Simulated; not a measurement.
# Th2Ir10, PBE: a self-consistent calculation at fixed positions

Program: an electronic-structure code (development build), plane waves with its own PAW datasets. The cell is disordered. It was generated, and needn't be a real material.

## Input

Lengths are in Å, energies in eV and positions fractional. Keys for the starting density, mixing and convergence are left out.

```yaml
crystal:
  lattice:
    - [5.859239, -0.283913, -0.047121]
    - [1.990548, 5.601244, -0.0771]
    - [0.142383, -1.499128, 6.852915]
  atoms:
    - { symbol: Th, position: [0.354946, 0.684516, 0.087188] }
    - { symbol: Th, position: [0.139864, 0.579341, 0.489884] }
    - { symbol: Ir, position: [0.799829, 0.299835, 0.060019] }
    - { symbol: Ir, position: [0.489283, 0.167616, 0.869196] }
    - { symbol: Ir, position: [0.035217, 0.134135, 0.316164] }
    - { symbol: Ir, position: [0.280771, 0.01661, 0.586984] }
    - { symbol: Ir, position: [0.892672, 0.865744, 0.86968] }
    - { symbol: Ir, position: [0.640708, 0.568876, 0.43959] }
    - { symbol: Ir, position: [0.786197, 0.247602, 0.641458] }
    - { symbol: Ir, position: [0.072029, 0.421263, 0.847371] }
    - { symbol: Ir, position: [0.512185, 0.117392, 0.219882] }
    - { symbol: Ir, position: [0.841045, 0.718529, 0.180662] }
kpoints:
  mp_grid: { grid: [3, 3, 3], shift: [0.0, 0.5, 0.5] }
magnetization:
  spin_polarized: false
scf:
  occupations: { method: fermi_dirac }
  lower_state_search: "off"
hamiltonian:
  pseudopotentials: { kind: paw }
  xc: pbe
basis:
  ecutwfc: 420
```

## Result

- Free energy: -145817.9420 eV per cell, -12151.4952 eV per atom (its zero depends on the PAW datasets)
- Energy extrapolated to zero smearing: -145817.7092 eV per cell
- Valence electrons: 194
- k-points at the start of the run: 14
- Spin: not polarised

Electrons near each atom are the smooth valence density's integral over a sphere (radii in Å: Th 1.40, Ir 1.40). The spheres may overlap, only waves up to 11 Å⁻¹ are summed, and the values aren't ionic charges.

| Atom | Electrons |
|---|---|
| Th 1 | 8.73 |
| Th 2 | 8.76 |
| Ir 3 | 16.44 |
| Ir 4 | 16.36 |
| Ir 5 | 16.19 |
| Ir 6 | 16.02 |
| Ir 7 | 16.17 |
| Ir 8 | 16.02 |
| Ir 9 | 16.01 |
| Ir 10 | 16.36 |
| Ir 11 | 16.01 |
| Ir 12 | 16.29 |

Long-wave Fourier components of the smooth valence density, as its integral over the cell times exp(-iG·r), in electrons:

| h k l | d, Å | Re | Im |
|---|---|---|---|
| 0 0 1 | 6.837 | 8.62 | -4.99 |
| 1 0 0 | 5.594 | 13.3 | 23.4 |
| 0 1 0 | 5.548 | 7.75 | -26.6 |
| 0 1 -1 | 4.873 | -11.9 | -3.40 |
| 1 1 0 | 4.709 | -6.35 | -4.20 |
| 1 0 1 | 4.530 | 13.7 | 20.5 |
| 1 0 -1 | 4.154 | -5.19 | 6.43 |
| 1 1 -1 | 4.106 | 0.59 | 34.3 |
| 0 1 1 | 3.903 | 11.4 | -1.22 |
| 1 1 1 | 3.685 | -23.7 | 29.5 |
| 1 -1 0 | 3.454 | -11.8 | -18.4 |
| 0 0 2 | 3.419 | -4.25 | 3.71 |
| 1 -1 1 | 3.356 | -13.0 | -10.7 |
| 0 1 -2 | 3.253 | -17.0 | 14.1 |

This state isn't known to be the ground state.
